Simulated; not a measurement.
# CrCaF12BiNa, a composed functional +U: a self-consistent calculation at fixed positions

Program: an electronic-structure code (development build), plane waves with its own PAW datasets. The cell is a stack of two films. It was generated, and needn't be a real material.

## Input

Lengths are in Å, energies in eV and positions fractional. Keys for the starting density, mixing and convergence are left out.

```yaml
crystal:
  lattice:
    - [5.382285, 0.006128, -0.008091]
    - [-0.006575, -5.807473, 0.029874]
    - [-0.012114, -0.041686, 8.15007]
  atoms:
    - { symbol: Cr, position: [0.019594, 0.905565, 0.12912] }
    - { symbol: Ca, position: [0.555523, 0.402892, 0.15057] }
    - { symbol: F, position: [0.315439, 0.761105, 0.063502] }
    - { symbol: F, position: [0.865005, 0.616613, 0.214376] }
    - { symbol: F, position: [0.422736, 0.446218, 0.3687] }
    - { symbol: F, position: [0.737286, 0.097455, 0.223976] }
    - { symbol: F, position: [0.144886, 0.234545, 0.09177] }
    - { symbol: F, position: [0.233354, 0.9607, 0.374652] }
    - { symbol: Bi, position: [0.856927, 0.092212, 0.639727] }
    - { symbol: Na, position: [0.345856, 0.574223, 0.669666] }
    - { symbol: F, position: [0.156825, 0.249213, 0.770836] }
    - { symbol: F, position: [0.650436, 0.168449, 0.865086] }
    - { symbol: F, position: [0.752769, 0.404913, 0.565859] }
    - { symbol: F, position: [0.565145, 0.942239, 0.55691] }
    - { symbol: F, position: [0.523905, 0.616139, 0.937177] }
    - { symbol: F, position: [0.941482, 0.824789, 0.717413] }
kpoints:
  mp_grid: { grid: [4, 3, 3], shift: [0.5, 0.0, 0.0] }
magnetization:
  spin_polarized: false
scf:
  occupations: { method: fermi_dirac }
  lower_state_search: "off"
hamiltonian:
  pseudopotentials: { kind: paw }
  xc:
    exchange: { pbe: { weight: 1.0, kappa: 0.913, mu: 0.1353 } }
    correlation: pbe
  hubbard:
    projectors: all-electron-ortho-atomic
    sites: [{ species: Cr, l: d, u_eff: 3.58 }]
basis:
  ecutwfc: 420
```

## Result

- Free energy: -28466.1960 eV per cell, -1779.1373 eV per atom (its zero depends on the PAW datasets)
- Energy extrapolated to zero smearing: -28466.1433 eV per cell
- Valence electrons: 132
- k-points at the start of the run: 18
- Spin: not polarised

Electrons near each atom are the smooth valence density's integral over a sphere (radii in Å: Cr 1.40, Ca 1.40, F 0.96, Bi 1.40, Na 1.40). The spheres may overlap, only waves up to 11 Å⁻¹ are summed, and the values aren't ionic charges.

| Atom | Electrons |
|---|---|
| Cr 1 | 13.12 |
| Ca 2 | 8.98 |
| F 3 | 6.62 |
| F 4 | 6.67 |
| F 5 | 6.67 |
| F 6 | 6.67 |
| F 7 | 6.62 |
| F 8 | 6.52 |
| Bi 9 | 13.62 |
| Na 10 | 8.19 |
| F 11 | 6.62 |
| F 12 | 6.63 |
| F 13 | 6.64 |
| F 14 | 6.71 |
| F 15 | 6.63 |
| F 16 | 6.87 |

Eigenvalues of the Hubbard occupation matrices (for one spin):

- Cr 1 3d: 0.15 0.20 0.23 0.50 0.97

Long-wave Fourier components of the smooth valence density, as its integral over the cell times exp(-iG·r), in electrons:

| h k l | d, Å | Re | Im |
|---|---|---|---|
| 0 0 1 | 8.150 | 4.37 | -2.53 |
| 0 1 0 | 5.807 | 9.74 | -4.59 |
| 1 0 0 | 5.382 | 0.35 | 6.76 |
| 0 1 1 | 4.753 | 2.95 | 6.04 |
| 0 1 -1 | 4.707 | -8.57 | 2.80 |
| 1 0 -1 | 4.497 | 8.25 | -7.43 |
| 1 0 1 | 4.485 | -2.34 | -7.76 |
| 0 0 2 | 4.075 | -13.1 | -34.1 |
| 1 -1 0 | 3.952 | 15.4 | 4.34 |
| 1 1 0 | 3.943 | 34.8 | 7.95 |
| 1 -1 -1 | 3.569 | 33.0 | -1.14 |
| 1 1 1 | 3.556 | 1.41 | -4.36 |
| 1 -1 1 | 3.543 | -15.0 | -8.84 |
| 1 1 -1 | 3.543 | 7.27 | 0.69 |

This state isn't known to be the ground state.
